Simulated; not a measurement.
# Os4Th2, PBE: a self-consistent calculation at fixed positions

Program: an electronic-structure code (development build), plane waves with its own PAW datasets. The cell matches entry 1523003 of the Crystallography Open Database, at 0.990 times its volume per atom.

## Input

Lengths are in Å, energies in eV and positions fractional. Keys for the starting density, mixing and convergence are left out.

```yaml
crystal:
  lattice:
    - [0.0, 3.844858, 3.844858]
    - [3.844858, 0.0, 3.844858]
    - [3.844858, 3.844858, 0.0]
  atoms:
    - { symbol: Os, position: [0.625, 0.625, 0.625] }
    - { symbol: Os, position: [0.125, 0.625, 0.625] }
    - { symbol: Os, position: [0.625, 0.625, 0.125] }
    - { symbol: Os, position: [0.625, 0.125, 0.625] }
    - { symbol: Th, position: [0.0, 0.0, 0.0] }
    - { symbol: Th, position: [0.25, 0.25, 0.25] }
kpoints:
  mp_grid: { grid: [4, 4, 4], shift: [0.0, 0.0, 0.0] }
magnetization:
  spin_polarized: false
scf:
  occupations: { method: fermi_dirac }
  lower_state_search: "off"
hamiltonian:
  pseudopotentials: { kind: paw }
  xc: pbe
basis:
  ecutwfc: 420
```

## Result

- Free energy: -72007.0133 eV per cell, -12001.1689 eV per atom (its zero depends on the PAW datasets)
- Energy extrapolated to zero smearing: -72006.9269 eV per cell
- Valence electrons: 88
- k-points at the start of the run: 8
- Spin: not polarised

Electrons near each atom are the smooth valence density's integral over a sphere (radii in Å: Os 1.40, Th 1.40). The spheres may overlap, only waves up to 11 Å⁻¹ are summed, and the values aren't ionic charges.

| Atom | Electrons |
|---|---|
| Os 1 | 14.99 |
| Os 2 | 14.99 |
| Os 3 | 14.99 |
| Os 4 | 14.99 |
| Th 5 | 8.74 |
| Th 6 | 8.74 |

Long-wave Fourier components of the smooth valence density, as its integral over the cell times exp(-iG·r), in electrons:

| h k l | d, Å | Re | Im |
|---|---|---|---|
| 0 0 1 | 4.440 | -10.3 | 10.3 |
| 0 1 0 | 4.440 | -10.3 | 10.3 |
| 1 0 0 | 4.440 | -10.3 | 10.3 |
| 1 1 1 | 4.440 | -10.3 | -10.3 |
| 0 1 -1 | 2.719 | 5.95 | 0.00 |
| 1 0 -1 | 2.719 | 5.95 | 0.00 |
| 1 1 2 | 2.719 | 5.95 | 0.00 |
| 1 -1 0 | 2.719 | 5.95 | 0.00 |
| 1 2 1 | 2.719 | 5.95 | 0.00 |
| 2 1 1 | 2.719 | 5.95 | 0.00 |
| 0 1 2 | 2.318 | 11.2 | 11.2 |
| 0 2 1 | 2.318 | 11.2 | 11.2 |
| 1 0 2 | 2.318 | 11.2 | 11.2 |
| 1 1 -1 | 2.318 | 11.2 | -11.2 |

This state isn't known to be the ground state.
